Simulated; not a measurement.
# CsO10Ba2Nb3, r2SCAN: a self-consistent calculation at fixed positions

Program: an electronic-structure code (development build), plane waves with its own PAW datasets. The cell is strained, with displaced atoms. It was generated, and needn't be a real material.

## Input

Lengths are in Å, energies in eV and positions fractional. Keys for the starting density, mixing and convergence are left out.

```yaml
crystal:
  lattice:
    - [4.029318, 0.040516, -0.003829]
    - [0.040516, 3.939198, -0.022931]
    - [-0.015001, -0.089837, 16.300837]
  atoms:
    - { symbol: Cs, position: [0.503444, 0.504538, 0.500016] }
    - { symbol: O, position: [0.999867, 0.989976, 0.400369] }
    - { symbol: O, position: [0.004404, 0.99594, 0.599354] }
    - { symbol: O, position: [0.004485, 0.489382, 0.269926] }
    - { symbol: O, position: [0.503142, 0.999421, 0.266266] }
    - { symbol: O, position: [0.002779, 0.495421, 0.73117] }
    - { symbol: O, position: [0.500366, 0.993982, 0.732379] }
    - { symbol: Ba, position: [0.500201, 0.507331, 0.146293] }
    - { symbol: Ba, position: [0.510261, 0.512817, 0.857395] }
    - { symbol: Nb, position: [0.00036, 0.005979, 0.289403] }
    - { symbol: Nb, position: [0.004916, 0.992597, 0.708923] }
    - { symbol: O, position: [0.002895, 0.990681, 0.123283] }
    - { symbol: O, position: [0.994106, 0.004482, 0.877074] }
    - { symbol: O, position: [0.999861, 0.488959, 0.998467] }
    - { symbol: O, position: [0.50405, 0.996955, 0.99762] }
    - { symbol: Nb, position: [0.994328, 0.014854, 0.998348] }
kpoints:
  mp_grid: { grid: [5, 5, 2], shift: [0.5, 0.0, 0.0] }
magnetization:
  spin_polarized: false
scf:
  occupations: { method: gaussian, width: 0.0314 }
  lower_state_search: "off"
hamiltonian:
  pseudopotentials: { kind: paw }
  xc: r2scan
basis:
  ecutwfc: 500
```

## Result

- Free energy: -37013.9911 eV per cell, -2313.3744 eV per atom (its zero depends on the PAW datasets)
- Energy extrapolated to zero smearing: -37013.9911 eV per cell
- Valence electrons: 128
- k-points at the start of the run: 26
- Spin: not polarised

Electrons near each atom are the smooth valence density's integral over a sphere (radii in Å: Cs 1.40, O 0.95, Ba 1.40, Nb 1.40). The spheres may overlap, only waves up to 11 Å⁻¹ are summed, and the values aren't ionic charges.

| Atom | Electrons |
|---|---|
| Cs 1 | 6.68 |
| O 2 | 5.69 |
| O 3 | 5.71 |
| O 4 | 5.79 |
| O 5 | 5.75 |
| O 6 | 5.78 |
| O 7 | 5.75 |
| Ba 8 | 7.38 |
| Ba 9 | 7.38 |
| Nb 10 | 11.92 |
| Nb 11 | 11.95 |
| O 12 | 5.69 |
| O 13 | 5.72 |
| O 14 | 5.83 |
| O 15 | 5.78 |
| Nb 16 | 12.01 |

Long-wave Fourier components of the smooth valence density, as the integral over the cell of the density times exp(-iG·r), in electrons:

| h k l | d, Å | Re | Im |
|---|---|---|---|
| 0 0 1 | 16.300 | 17.5 | 0.09 |
| 0 0 2 | 8.150 | -12.3 | 0.39 |
| 0 0 3 | 5.433 | 19.7 | 1.39 |
| 0 0 4 | 4.075 | 23.2 | 1.57 |
| 1 0 0 | 4.029 | 31.2 | 0.45 |
| 0 1 0 | 3.938 | 31.0 | 0.12 |
| 1 0 -1 | 3.913 | 1.41 | 0.73 |
| 1 0 1 | 3.909 | 1.21 | 0.92 |
| 0 1 -1 | 3.838 | 2.37 | -1.15 |
| 0 1 1 | 3.818 | 0.89 | -0.90 |
| 1 0 -2 | 3.614 | -3.34 | 0.67 |
| 1 0 2 | 3.609 | -4.99 | 0.82 |
| 0 1 -2 | 3.562 | -4.78 | -0.54 |
| 0 1 2 | 3.530 | -3.69 | -0.77 |

This state isn't known to be the ground state.
